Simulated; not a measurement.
# Tb2O4, PBEsol: a self-consistent calculation at fixed positions

Program: an electronic-structure code (development build), plane waves with its own PAW datasets. The cell is a known structure type with other elements put in, at an estimated volume. It was generated, and needn't be a real material.

## Input

Lengths are in Å, energies in eV and positions fractional. Keys for the starting density, mixing and convergence are left out.

```yaml
crystal:
  lattice:
    - [2.52857635, 2.52857635, 0.0]
    - [-2.52857635, 2.52857635, 0.0]
    - [0.0, 0.0, 5.05715269]
  atoms:
    - { symbol: Tb, position: [0.0, 0.0, 0.0], spin: 7.0 }
    - { symbol: Tb, position: [0.5, 0.5, 0.5], spin: -7.0 }
    - { symbol: O, position: [0.5, 0.0, 0.25] }
    - { symbol: O, position: [0.0, 0.5, 0.75] }
    - { symbol: O, position: [0.5, 0.0, 0.75] }
    - { symbol: O, position: [0.0, 0.5, 0.25] }
kpoints:
  mp_grid: { grid: [5, 5, 4], shift: [0.0, 0.0, 0.5] }
magnetization:
  spin_polarized: true
scf:
  occupations: { method: fermi_dirac, width: 0.0508 }
hamiltonian:
  pseudopotentials: { kind: paw }
  xc: pbesol
basis:
  ecutwfc: 420
```

## Result

- Free energy: -21926.0151 eV per cell, -3654.3358 eV per atom (its zero depends on the PAW datasets)
- Energy extrapolated to zero smearing: -21926.0148 eV per cell
- Valence electrons: 62
- k-points at the start of the run: 12
- Spin: collinear
- Total spin moment of the cell: about 0.0 μB

Electrons near each atom are the smooth valence density's integral over a sphere (radii in Å: Tb 1.40, O 0.95). The spheres may overlap, only waves up to 11 Å⁻¹ are summed, and the values aren't ionic charges. The spin moments are the program's own, from other spheres that don't overlap.

| Atom | Electrons | Spin moment, μB |
|---|---|---|
| Tb 1 | 17.28 | 6.24 |
| Tb 2 | 17.28 | -6.24 |
| O 3 | 5.77 | 0.00 |
| O 4 | 5.77 | 0.00 |
| O 5 | 5.77 | 0.00 |
| O 6 | 5.77 | 0.00 |

Long-wave Fourier components of the smooth valence density, as its integral over the cell times exp(-iG·r), in electrons:

| h k l | d, Å | Re | Im |
|---|---|---|---|
| 0 1 1 | 2.920 | 22.5 | 0.00 |
| 0 1 -1 | 2.920 | 22.5 | 0.00 |
| 1 0 1 | 2.920 | 22.5 | 0.00 |
| 1 0 -1 | 2.920 | 22.5 | 0.00 |
| 1 1 0 | 2.529 | 3.77 | 0.00 |
| 1 -1 0 | 2.529 | 3.77 | 0.00 |
| 0 0 2 | 2.529 | 3.76 | 0.00 |
| 0 2 0 | 1.788 | 22.8 | 0.00 |
| 2 0 0 | 1.788 | 22.8 | 0.00 |
| 1 1 2 | 1.788 | 22.8 | 0.00 |
| 1 1 -2 | 1.788 | 22.8 | 0.00 |
| 1 -1 2 | 1.788 | 22.8 | 0.00 |
| 1 -1 -2 | 1.788 | 22.8 | 0.00 |
| 1 2 1 | 1.525 | 9.29 | 0.00 |

This state isn't known to be the ground state. An open f shell has many self-consistent states, and a run often ends in a higher one.
